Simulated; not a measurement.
# Hf5Sn, a composed functional: a self-consistent calculation at fixed positions

Program: an electronic-structure code (development build), plane waves with its own PAW datasets. The cell is a known structure type with other elements put in, at an estimated volume. It was generated, and needn't be a real material.

## Input

Lengths are in Å, energies in eV and positions fractional. Keys for the starting density, mixing and convergence are left out.

```yaml
crystal:
  lattice:
    - [2.599022, 4.501637, 0.0]
    - [-2.599022, 4.501637, 0.0]
    - [-2.599022, 1.500542, 4.877168]
  atoms:
    - { symbol: Hf, position: [0.6693, 0.6614, 0.0079] }
    - { symbol: Hf, position: [0.3307, 0.3386, 0.9921] }
    - { symbol: Sn, position: [0.0, 0.0, 0.0] }
    - { symbol: Hf, position: [0.5, 0.6736, 0.5001] }
    - { symbol: Hf, position: [0.8264, 0.9999, 0.5001] }
    - { symbol: Hf, position: [0.1737, 0.3263, 0.5001] }
kpoints:
  mp_grid: { grid: [3, 3, 2], shift: [0, 0, 0] }
magnetization:
  spin_polarized: false
scf:
  occupations: { method: gaussian, width: 0.0871 }
hamiltonian:
  pseudopotentials: { kind: paw }
  xc: { exchange: pbesol, correlation: pbesol, exx: { coeff: 0.06 } }
basis:
  ecutwfc: 420
```

## Result

The hybrid ran on the mesh above. Its free energy and density were then corrected to a 4×5×4 mesh, by adding the change that a PBEsol run showed between the two meshes.

- Free energy: -83984.4766 eV per cell, -13997.4128 eV per atom (its zero depends on the PAW datasets)
- Valence electrons: 144
- k-points at the start of the run: 10
- Spin: not polarised

Electrons near each atom are the smooth valence density's integral over a sphere (radii in Å: Hf 1.40, Sn 1.40). The spheres may overlap, only waves up to 11 Å⁻¹ are summed, and the values aren't ionic charges.

| Atom | Electrons |
|---|---|
| Hf 1 | 24.28 |
| Hf 2 | 24.28 |
| Sn 3 | 12.64 |
| Hf 4 | 24.30 |
| Hf 5 | 24.29 |
| Hf 6 | 24.29 |

Long-wave Fourier components of the smooth valence density, as its integral over the cell times exp(-iG·r), in electrons:

| h k l | d, Å | Re | Im |
|---|---|---|---|
| 0 0 1 | 4.877 | -10.9 | 0.04 |
| 1 0 0 | 4.303 | -11.6 | -0.01 |
| 1 1 0 | 4.303 | -11.6 | 0.00 |
| 0 1 1 | 4.303 | -11.6 | -0.01 |
| 1 0 -1 | 3.834 | -9.78 | 0.01 |
| 0 1 0 | 3.834 | -9.80 | 0.01 |
| 1 1 1 | 3.834 | -9.79 | 0.00 |
| 1 0 1 | 2.839 | -5.68 | -0.01 |
| 1 1 -1 | 2.839 | -5.68 | -0.01 |
| 0 1 2 | 2.839 | -5.68 | 0.00 |
| 2 1 0 | 2.599 | 15.1 | 40.6 |
| 1 2 1 | 2.599 | 15.1 | -40.7 |
| 1 -1 -1 | 2.599 | 15.1 | -40.7 |
| 1 0 -2 | 2.454 | -11.4 | 0.00 |

This state isn't known to be the ground state.
